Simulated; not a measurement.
# Li2P2O4H4, PBE: a self-consistent calculation at fixed positions

Program: an electronic-structure code (development build), plane waves with its own PAW datasets. The cell is a crystal's, with a point defect. It was generated, and needn't be a real material.

## Input

Lengths are in Å, energies in eV and positions fractional. Keys for the starting density, mixing and convergence are left out.

```yaml
crystal:
  lattice:
    - [0.04878, 5.302193, 0.112718]
    - [4.636004, -2.608129, 0.009084]
    - [1.95549, -0.113055, -6.148949]
  atoms:
    - { symbol: Li, position: [0.24316, 0.989918, 0.00043] }
    - { symbol: Li, position: [0.746836, 0.999597, 0.005456] }
    - { symbol: P, position: [0.808545, 0.620744, 0.738112] }
    - { symbol: O, position: [0.194065, 0.389581, 0.268308] }
    - { symbol: H, position: [0.65878, 0.679868, 0.586868] }
    - { symbol: H, position: [0.973539, 0.30402, 0.427801] }
    - { symbol: H, position: [0.340316, 0.308114, 0.416614] }
    - { symbol: H, position: [0.027833, 0.68358, 0.579676] }
    - { symbol: P, position: [0.909479, 0.827024, 0.853796] }
    - { symbol: O, position: [0.086952, 0.171235, 0.141738] }
    - { symbol: O, position: [0.645976, 0.286392, 0.844993] }
    - { symbol: O, position: [0.355491, 0.713005, 0.151366] }
kpoints:
  mp_grid: { grid: [4, 4, 3], shift: [0.0, 0.5, 0.5] }
magnetization:
  spin_polarized: true
scf:
  occupations: { method: gaussian, width: 0.0348 }
hamiltonian:
  pseudopotentials: { kind: paw }
  xc: pbe
total_charge: -2
basis:
  ecutwfc: 420
```

## Result

- Free energy: -4224.5814 eV per cell, -352.0484 eV per atom (its zero depends on the PAW datasets)
- Energy extrapolated to zero smearing: -4224.5814 eV per cell
- Valence electrons: 46
- k-points at the start of the run: 24
- Spin: collinear, with every site's spin moment under 0.01 μB

Electrons near each atom are the smooth valence density's integral over a sphere (radii in Å: Li 1.40, P 1.39, O 0.95, H 0.66). The spheres may overlap, only waves up to 11 Å⁻¹ are summed, and the values aren't ionic charges.

| Atom | Electrons |
|---|---|
| Li 1 | 4.18 |
| Li 2 | 4.20 |
| P 3 | 8.35 |
| O 4 | 5.71 |
| H 5 | 0.90 |
| H 6 | 0.57 |
| H 7 | 0.59 |
| H 8 | 0.80 |
| P 9 | 6.34 |
| O 10 | 5.71 |
| O 11 | 5.96 |
| O 12 | 5.71 |

Long-wave Fourier components of the smooth valence density, as its integral over the cell times exp(-iG·r), in electrons:

| h k l | d, Å | Re | Im |
|---|---|---|---|
| 0 0 1 | 6.172 | 13.5 | -2.53 |
| 1 0 0 | 4.617 | 4.75 | -2.48 |
| 1 -1 0 | 4.496 | 4.41 | 2.73 |
| 0 1 0 | 4.460 | -1.03 | -2.47 |
| 0 1 1 | 4.247 | 3.24 | -0.02 |
| 1 -1 -1 | 3.997 | -17.7 | 2.39 |
| 1 0 1 | 3.916 | -17.6 | -2.42 |
| 1 0 -1 | 3.510 | 16.0 | 1.63 |
| 1 -1 1 | 3.355 | 15.2 | -1.60 |
| 0 1 -1 | 3.200 | 8.82 | -1.70 |
| 0 0 2 | 3.086 | -5.17 | -2.05 |
| 0 1 2 | 2.973 | 12.8 | 0.14 |
| 1 -1 -2 | 2.793 | -8.51 | -0.16 |
| 1 0 2 | 2.712 | -7.96 | 0.23 |

This state isn't known to be the ground state.
